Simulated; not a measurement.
# Nb4Ir4Ge4, r2SCAN +U: a self-consistent calculation at fixed positions

Program: an electronic-structure code (development build), plane waves with its own PAW datasets. The cell is strained, with displaced atoms. It was generated, and needn't be a real material.

## Input

Lengths are in Å, energies in eV and positions fractional. Keys for the starting density, mixing and convergence are left out.

```yaml
crystal:
  lattice:
    - [6.485683, 0.012618, -0.024761]
    - [0.007608, 3.924776, 0.022858]
    - [-0.02843, 0.043524, 7.43514]
  atoms:
    - { symbol: Nb, position: [0.947634, 0.245418, 0.704202] }
    - { symbol: Nb, position: [0.592085, 0.731152, 0.1649] }
    - { symbol: Nb, position: [0.487908, 0.291912, 0.815313] }
    - { symbol: Nb, position: [0.026655, 0.734453, 0.281184] }
    - { symbol: Ir, position: [0.40424, 0.292035, 0.463294] }
    - { symbol: Ir, position: [0.164019, 0.728046, 0.913993] }
    - { symbol: Ir, position: [0.845668, 0.24801, 0.068377] }
    - { symbol: Ir, position: [0.658263, 0.723832, 0.557036] }
    - { symbol: Ge, position: [0.734124, 0.258778, 0.391989] }
    - { symbol: Ge, position: [0.792096, 0.728439, 0.820306] }
    - { symbol: Ge, position: [0.273048, 0.237882, 0.109005] }
    - { symbol: Ge, position: [0.240815, 0.775357, 0.634934] }
kpoints:
  mp_grid: { grid: [3, 5, 3], shift: [0.0, 0.0, 0.5] }
magnetization:
  spin_polarized: false
scf:
  occupations: { method: fermi_dirac }
  lower_state_search: "off"
hamiltonian:
  pseudopotentials: { kind: paw }
  xc: r2scan
  hubbard:
    projectors: all-electron-ortho-atomic
    sites: [{ species: Ir, l: d, u_eff: 1.38 }]
basis:
  ecutwfc: 500
```

## Result

- Free energy: -83257.7821 eV per cell, -6938.1485 eV per atom (its zero depends on the PAW datasets)
- Energy extrapolated to zero smearing: -83257.6627 eV per cell
- Valence electrons: 176
- k-points at the start of the run: 23
- Spin: not polarised

Electrons near each atom are the smooth valence density's integral over a sphere (radii in Å: Nb 1.40, Ir 1.40, Ge 1.40). The spheres may overlap, only waves up to 11 Å⁻¹ are summed, and the values aren't ionic charges.

| Atom | Electrons |
|---|---|
| Nb 1 | 11.63 |
| Nb 2 | 11.32 |
| Nb 3 | 11.37 |
| Nb 4 | 11.15 |
| Ir 5 | 16.42 |
| Ir 6 | 16.53 |
| Ir 7 | 16.30 |
| Ir 8 | 16.76 |
| Ge 9 | 14.13 |
| Ge 10 | 14.29 |
| Ge 11 | 13.34 |
| Ge 12 | 13.77 |

Eigenvalues of the Hubbard occupation matrices (for one spin):

- Ir 5 5d: 0.77 0.80 0.80 0.82 0.88
- Ir 6 5d: 0.79 0.79 0.81 0.83 0.85
- Ir 7 5d: 0.77 0.79 0.80 0.81 0.82
- Ir 8 5d: 0.75 0.80 0.81 0.84 0.87

Long-wave Fourier components of the smooth valence density, as the integral over the cell of the density times exp(-iG·r), in electrons:

| h k l | d, Å | Re | Im |
|---|---|---|---|
| 0 0 1 | 7.435 | -0.38 | 8.97 |
| 1 0 0 | 6.486 | -2.33 | 10.3 |
| 1 0 -1 | 4.906 | 14.9 | -9.80 |
| 1 0 1 | 4.869 | 23.1 | -3.70 |
| 0 1 0 | 3.925 | -10.3 | 0.10 |
| 0 0 2 | 3.717 | 5.08 | -5.99 |
| 0 1 1 | 3.488 | -17.0 | -2.34 |
| 0 1 -1 | 3.454 | 20.1 | -0.04 |
| 1 1 0 | 3.364 | 7.34 | 6.34 |
| 1 -1 0 | 3.352 | 1.89 | -12.2 |
| 2 0 0 | 3.243 | -25.1 | 2.16 |
| 1 0 -2 | 3.236 | -4.85 | -5.56 |
| 1 0 2 | 3.215 | -20.6 | -3.40 |
| 1 -1 -1 | 3.072 | -4.75 | 4.11 |

This state isn't known to be the ground state.
